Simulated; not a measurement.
# Sr4Zn8, a composed functional: a self-consistent calculation at fixed positions

Program: an electronic-structure code (development build), plane waves with its own PAW datasets. The cell is strained, with displaced atoms. It was generated, and needn't be a real material.

## Input

Lengths are in Å, energies in eV and positions fractional. Keys for the starting density, mixing and convergence are left out.

```yaml
crystal:
  lattice:
    - [2.435985, 3.974434, 3.98505]
    - [7.308762, -3.974265, -3.985712]
    - [2.436526, 3.975371, -3.986315]
  atoms:
    - { symbol: Sr, position: [0.664596, 0.36609, 0.206808] }
    - { symbol: Sr, position: [0.180593, 0.866132, 0.175656] }
    - { symbol: Sr, position: [0.846004, 0.162114, 0.787162] }
    - { symbol: Sr, position: [0.347556, 0.631303, 0.759377] }
    - { symbol: Zn, position: [0.296754, 0.020121, 0.59682] }
    - { symbol: Zn, position: [0.834177, 0.54273, 0.621106] }
    - { symbol: Zn, position: [0.103022, 0.223876, 0.218564] }
    - { symbol: Zn, position: [0.614551, 0.709214, 0.213416] }
    - { symbol: Zn, position: [0.213328, 0.475477, 0.371567] }
    - { symbol: Zn, position: [0.705836, 0.967634, 0.386552] }
    - { symbol: Zn, position: [0.403673, 0.285566, 0.781041] }
    - { symbol: Zn, position: [0.90837, 0.780229, 0.780333] }
kpoints:
  mp_grid: { grid: [3, 2, 3], shift: [0.0, 0.0, 0.5] }
magnetization:
  spin_polarized: false
scf:
  occupations: { method: fermi_dirac }
  lower_state_search: "off"
hamiltonian:
  pseudopotentials: { kind: paw }
  xc:
    exchange: { pbe: { weight: 1.0, kappa: 1.245, mu: 0.1129 } }
    correlation: pbe
basis:
  ecutwfc: 420
```

## Result

- Free energy: -40091.8296 eV per cell, -3340.9858 eV per atom (its zero depends on the PAW datasets)
- Energy extrapolated to zero smearing: -40091.7070 eV per cell
- Valence electrons: 136
- k-points at the start of the run: 10
- Spin: not polarised

Electrons near each atom are the smooth valence density's integral over a sphere (radii in Å: Sr 1.40, Zn 1.40). The spheres may overlap, only waves up to 11 Å⁻¹ are summed, and the values aren't ionic charges.

| Atom | Electrons |
|---|---|
| Sr 1 | 8.03 |
| Sr 2 | 8.00 |
| Sr 3 | 8.01 |
| Sr 4 | 8.03 |
| Zn 5 | 11.07 |
| Zn 6 | 11.10 |
| Zn 7 | 11.10 |
| Zn 8 | 11.09 |
| Zn 9 | 11.13 |
| Zn 10 | 11.04 |
| Zn 11 | 11.06 |
| Zn 12 | 11.15 |

Long-wave Fourier components of the smooth valence density, as its integral over the cell times exp(-iG·r), in electrons:

| h k l | d, Å | Re | Im |
|---|---|---|---|
| 0 1 0 | 8.308 | -2.55 | 0.97 |
| 0 1 1 | 5.753 | -1.65 | -1.95 |
| 1 0 0 | 5.751 | 1.75 | -1.12 |
| 0 0 1 | 5.630 | -15.8 | -0.26 |
| 1 -1 0 | 5.628 | 15.9 | -0.99 |
| 1 0 1 | 4.656 | -0.17 | 3.41 |
| 0 2 1 | 4.157 | -18.2 | -0.26 |
| 1 1 0 | 4.157 | -10.8 | 0.19 |
| 1 1 1 | 4.154 | 1.11 | -0.90 |
| 0 2 0 | 4.154 | -4.23 | -0.09 |
| 0 1 -1 | 4.021 | 0.20 | -0.74 |
| 1 -2 0 | 4.020 | -4.00 | -2.38 |
| 1 -1 -1 | 3.986 | -20.3 | 0.62 |
| 1 -1 1 | 3.975 | 36.1 | -4.38 |

This state isn't known to be the ground state.
